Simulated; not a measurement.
# CuO2Ca2Br2, r2SCAN: a self-consistent calculation at fixed positions

Program: an electronic-structure code (development build), plane waves with its own PAW datasets. The cell is strained, with displaced atoms. It was generated, and needn't be a real material.

## Input

Lengths are in Å, energies in eV and positions fractional. Keys for the starting density, mixing and convergence are left out.

```yaml
crystal:
  lattice:
    - [0.01415, 3.777975, 0.035988]
    - [3.962666, 0.01415, -0.028334]
    - [2.051526, 1.815896, -8.55106]
  atoms:
    - { symbol: Cu, position: [0.922853, 0.061372, 0.997206] }
    - { symbol: O, position: [0.500037, 0.982964, 0.00062] }
    - { symbol: O, position: [0.015762, 0.466874, 0.006973] }
    - { symbol: Ca, position: [0.367102, 0.438846, 0.158568] }
    - { symbol: Ca, position: [0.566309, 0.578341, 0.819205] }
    - { symbol: Br, position: [0.190777, 0.167337, 0.672141] }
    - { symbol: Br, position: [0.826773, 0.840428, 0.332959] }
kpoints:
  mp_grid: { grid: [5, 5, 2], shift: [0.5, 0.5, 0.5] }
magnetization:
  spin_polarized: false
scf:
  occupations: { method: fermi_dirac, width: 0.0105 }
  lower_state_search: "off"
hamiltonian:
  pseudopotentials: { kind: paw }
  xc: r2scan
basis:
  ecutwfc: 500
```

## Result

- Free energy: -17004.9518 eV per cell, -2429.2788 eV per atom (its zero depends on the PAW datasets)
- Energy extrapolated to zero smearing: -17004.9502 eV per cell
- Valence electrons: 65
- k-points at the start of the run: 25
- Spin: not polarised

Electrons near each atom are the smooth valence density's integral over a sphere (radii in Å: Cu 1.40, O 0.95, Ca 1.40, Br 1.40). The spheres may overlap, only waves up to 11 Å⁻¹ are summed, and the values aren't ionic charges.

| Atom | Electrons |
|---|---|
| Cu 1 | 20.34 |
| O 2 | 5.88 |
| O 3 | 5.86 |
| Ca 4 | 8.70 |
| Ca 5 | 8.49 |
| Br 6 | 6.16 |
| Br 7 | 6.14 |

Long-wave Fourier components of the smooth valence density, as its integral over the cell times exp(-iG·r), in electrons:

| h k l | d, Å | Re | Im |
|---|---|---|---|
| 0 0 1 | 8.553 | 32.5 | 0.68 |
| 0 0 2 | 4.277 | 14.6 | -0.78 |
| 0 1 1 | 3.873 | 8.20 | -6.36 |
| 0 1 0 | 3.848 | 7.00 | -5.95 |
| 1 0 0 | 3.703 | 6.79 | 4.38 |
| 1 0 1 | 3.674 | 7.06 | 3.22 |
| 0 1 2 | 3.276 | 8.72 | -4.70 |
| 0 1 -1 | 3.232 | 6.33 | -6.40 |
| 1 0 -1 | 3.177 | 8.15 | 6.82 |
| 1 0 2 | 3.122 | 5.77 | 6.80 |
| 0 0 3 | 2.851 | 17.4 | -2.39 |
| 1 1 1 | 2.744 | 20.1 | 2.76 |
| 1 -1 0 | 2.724 | 15.0 | 14.9 |
| 1 1 0 | 2.616 | 7.73 | 1.40 |

This state isn't known to be the ground state.
